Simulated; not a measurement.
# Sc5Pd4Si6, PBE: a self-consistent calculation at fixed positions

Program: an electronic-structure code (development build), plane waves with its own PAW datasets. The cell is strained, with displaced atoms. It was generated, and needn't be a real material.

## Input

Lengths are in Å, energies in eV and positions fractional. Keys for the starting density, mixing and convergence are left out.

```yaml
crystal:
  lattice:
    - [-2.081581, 4.803195, 6.588426]
    - [4.066196, 0.032027, -0.052327]
    - [2.157767, 4.836019, -6.588999]
  atoms:
    - { symbol: Sc, position: [0.998464, 0.020618, 0.986243] }
    - { symbol: Sc, position: [0.265243, 0.275191, 0.729581] }
    - { symbol: Sc, position: [0.726133, 0.750355, 0.261862] }
    - { symbol: Sc, position: [0.66682, 0.494912, 0.673351] }
    - { symbol: Sc, position: [0.328067, 0.503744, 0.331032] }
    - { symbol: Pd, position: [0.435289, 0.159492, 0.105295] }
    - { symbol: Pd, position: [0.900539, 0.16346, 0.559232] }
    - { symbol: Pd, position: [0.557393, 0.838615, 0.906589] }
    - { symbol: Pd, position: [0.100322, 0.824002, 0.431551] }
    - { symbol: Si, position: [0.73551, 0.350704, 0.027183] }
    - { symbol: Si, position: [0.986008, 0.381299, 0.267269] }
    - { symbol: Si, position: [0.270865, 0.663892, 0.967133] }
    - { symbol: Si, position: [0.032881, 0.668477, 0.729558] }
    - { symbol: Si, position: [0.413232, 0.907929, 0.599833] }
    - { symbol: Si, position: [0.584432, 0.088911, 0.404743] }
kpoints:
  mp_grid: { grid: [3, 5, 3], shift: [0.0, 0.0, 0.5] }
magnetization:
  spin_polarized: false
scf:
  occupations: { method: fermi_dirac }
  lower_state_search: "off"
hamiltonian:
  pseudopotentials: { kind: paw }
  xc: pbe
basis:
  ecutwfc: 420
```

## Result

- Free energy: -42399.2525 eV per cell, -2826.6168 eV per atom (its zero depends on the PAW datasets)
- Energy extrapolated to zero smearing: -42399.1703 eV per cell
- Valence electrons: 151
- k-points at the start of the run: 23
- Spin: not polarised

Electrons near each atom are the smooth valence density's integral over a sphere (radii in Å: Sc 1.40, Pd 1.40, Si 1.40). The spheres may overlap, only waves up to 11 Å⁻¹ are summed, and the values aren't ionic charges.

| Atom | Electrons |
|---|---|
| Sc 1 | 9.36 |
| Sc 2 | 9.69 |
| Sc 3 | 9.62 |
| Sc 4 | 9.53 |
| Sc 5 | 9.56 |
| Pd 6 | 17.50 |
| Pd 7 | 17.44 |
| Pd 8 | 17.52 |
| Pd 9 | 17.49 |
| Si 10 | 3.55 |
| Si 11 | 3.59 |
| Si 12 | 3.64 |
| Si 13 | 3.62 |
| Si 14 | 3.67 |
| Si 15 | 3.69 |

Long-wave Fourier components of the smooth valence density, as its integral over the cell times exp(-iG·r), in electrons:

| h k l | d, Å | Re | Im |
|---|---|---|---|
| 1 0 0 | 7.769 | -6.00 | -1.34 |
| 0 0 1 | 7.767 | -4.97 | -0.79 |
| 1 0 -1 | 6.561 | -25.2 | -0.46 |
| 1 0 1 | 4.819 | -36.6 | 1.34 |
| 2 0 -1 | 3.983 | 7.94 | 0.01 |
| 1 0 -2 | 3.983 | 6.24 | -1.32 |
| 1 -1 -1 | 3.912 | 14.2 | -0.73 |
| 2 0 0 | 3.884 | 14.7 | -0.33 |
| 0 0 2 | 3.884 | 13.0 | 1.22 |
| 0 1 0 | 3.854 | 17.7 | 0.15 |
| 0 1 1 | 3.767 | 16.7 | -0.89 |
| 1 -1 0 | 3.724 | 12.0 | 2.46 |
| 1 -1 -2 | 3.301 | 2.18 | 3.53 |
| 2 0 -2 | 3.280 | 3.64 | -0.34 |

This state isn't known to be the ground state.
